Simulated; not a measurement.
# C2Rb2Pd, r2SCAN with spin-orbit coupling: a self-consistent calculation at fixed positions

Program: an electronic-structure code (development build), plane waves with its own PAW datasets. The cell is strained, with displaced atoms. It was generated, and needn't be a real material.

## Input

Lengths are in Å, energies in eV and positions fractional. Keys for the starting density, mixing and convergence are left out.

```yaml
crystal:
  lattice:
    - [2.712083, 4.646072, 0.020895]
    - [-2.67222, 4.623056, -0.000285]
    - [0.020906, 0.011745, 5.317224]
  atoms:
    - { symbol: C, position: [0.99143, 0.026716, 0.389267] }
    - { symbol: C, position: [0.988053, 0.00249, 0.612223] }
    - { symbol: Rb, position: [0.324183, 0.336147, 0.278766] }
    - { symbol: Rb, position: [0.663462, 0.668061, 0.728075] }
    - { symbol: Pd, position: [0.990546, 0.021359, 0.991898], spin: 1, spin_axis: [0.00393, 0.00221, 0.99999] }
kpoints:
  mp_grid: { grid: [4, 4, 4], shift: [0.5, 0.0, 0.5] }
magnetization:
  noncollinear: true
  spin_orbit: true
scf:
  occupations: { method: fermi_dirac }
hamiltonian:
  pseudopotentials: { kind: paw_fr }
  xc: r2scan
basis:
  ecutwfc: 500
```

## Result

- Free energy: -14029.6227 eV per cell, -2805.9245 eV per atom (its zero depends on the PAW datasets)
- Energy extrapolated to zero smearing: -14029.6227 eV per cell
- Valence electrons: 44
- k-points at the start of the run: 64
- Spin: spinor wavefunctions, with every site's spin moment under 0.01 μB

Electrons near each atom are the smooth valence density's integral over a sphere (radii in Å: C 1.06, Rb 1.40, Pd 1.40). The spheres may overlap, only waves up to 11 Å⁻¹ are summed, and the values aren't ionic charges.

| Atom | Electrons |
|---|---|
| C 1 | 4.41 |
| C 2 | 4.45 |
| Rb 3 | 7.47 |
| Rb 4 | 7.47 |
| Pd 5 | 17.48 |

Long-wave Fourier components of the smooth valence density, as its integral over the cell times exp(-iG·r), in electrons:

| h k l | d, Å | Re | Im |
|---|---|---|---|
| 0 0 1 | 5.317 | 8.23 | 0.87 |
| 1 0 0 | 4.673 | 15.6 | 1.09 |
| 0 1 0 | 4.638 | 15.2 | -2.53 |
| 1 1 0 | 4.634 | 15.2 | -1.46 |
| 1 0 1 | 3.526 | 0.83 | 1.04 |
| 0 1 -1 | 3.503 | 18.2 | -1.99 |
| 1 1 1 | 3.501 | 17.8 | -0.14 |
| 1 0 -1 | 3.494 | 18.2 | 0.39 |
| 0 1 1 | 3.487 | 0.84 | -0.38 |
| 1 1 -1 | 3.486 | 1.41 | -1.89 |
| 1 -1 0 | 2.692 | 21.5 | 3.04 |
| 2 1 0 | 2.690 | 21.7 | 0.44 |
| 1 2 0 | 2.670 | 21.2 | -2.57 |
| 0 0 2 | 2.659 | 4.57 | 1.38 |

This state isn't known to be the ground state.
